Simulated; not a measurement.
# KH, PBE: a self-consistent calculation at fixed positions

Program: an electronic-structure code (development build), plane waves with its own PAW datasets. The cell is a known structure type with other elements put in, then strained and with its atoms displaced. It was generated, and needn't be a real material.

## Input

Lengths are in Å, energies in eV and positions fractional. Keys for the starting density, mixing and convergence are left out.

```yaml
crystal:
  lattice:
    - [0.044016, 2.810432, 2.844263]
    - [2.842342, 0.018662, 2.869617]
    - [2.854956, 2.8484, 0.006048]
  atoms:
    - { symbol: K, position: [0.008952, 0.001852, 0.992516] }
    - { symbol: H, position: [0.50557, 0.507525, 0.460321] }
kpoints:
  mp_grid: { grid: [6, 6, 6], shift: [0.0, 0.0, 0.5] }
magnetization:
  spin_polarized: false
scf:
  occupations: { method: fermi_dirac, width: 0.0744 }
  lower_state_search: "off"
hamiltonian:
  pseudopotentials: { kind: paw }
  xc: pbe
basis:
  ecutwfc: 420
```

## Result

- Free energy: -1554.0497 eV per cell, -777.0248 eV per atom (its zero depends on the PAW datasets)
- Energy extrapolated to zero smearing: -1554.0497 eV per cell
- Valence electrons: 10
- k-points at the start of the run: 108
- Spin: not polarised

Electrons near each atom are the smooth valence density's integral over a sphere (radii in Å: K 1.40, H 0.66). The spheres may overlap, only waves up to 11 Å⁻¹ are summed, and the values aren't ionic charges.

| Atom | Electrons |
|---|---|
| K 1 | 7.83 |
| H 2 | 0.61 |

Long-wave Fourier components of the smooth valence density, as its integral over the cell times exp(-iG·r), in electrons:

| h k l | d, Å | Re | Im |
|---|---|---|---|
| 1 1 1 | 3.298 | 4.57 | -0.26 |
| 0 0 1 | 3.289 | 4.57 | 0.03 |
| 0 1 0 | 3.269 | 4.53 | -0.02 |
| 1 0 0 | 3.230 | 4.48 | -0.27 |
| 1 1 0 | 2.854 | 5.64 | -0.40 |
| 0 1 1 | 2.826 | 5.58 | 0.33 |
| 1 0 1 | 2.820 | 5.57 | 0.13 |
| 1 2 1 | 2.019 | 3.44 | -0.04 |
| 1 1 2 | 2.016 | 3.40 | 0.26 |
| 0 1 -1 | 2.013 | 3.40 | -0.31 |
| 2 1 1 | 1.999 | 3.36 | -0.17 |
| 1 0 -1 | 1.997 | 3.34 | -0.43 |
| 1 -1 0 | 1.976 | 3.30 | -0.12 |
| 1 2 0 | 1.723 | 1.79 | -0.13 |

This state isn't known to be the ground state.
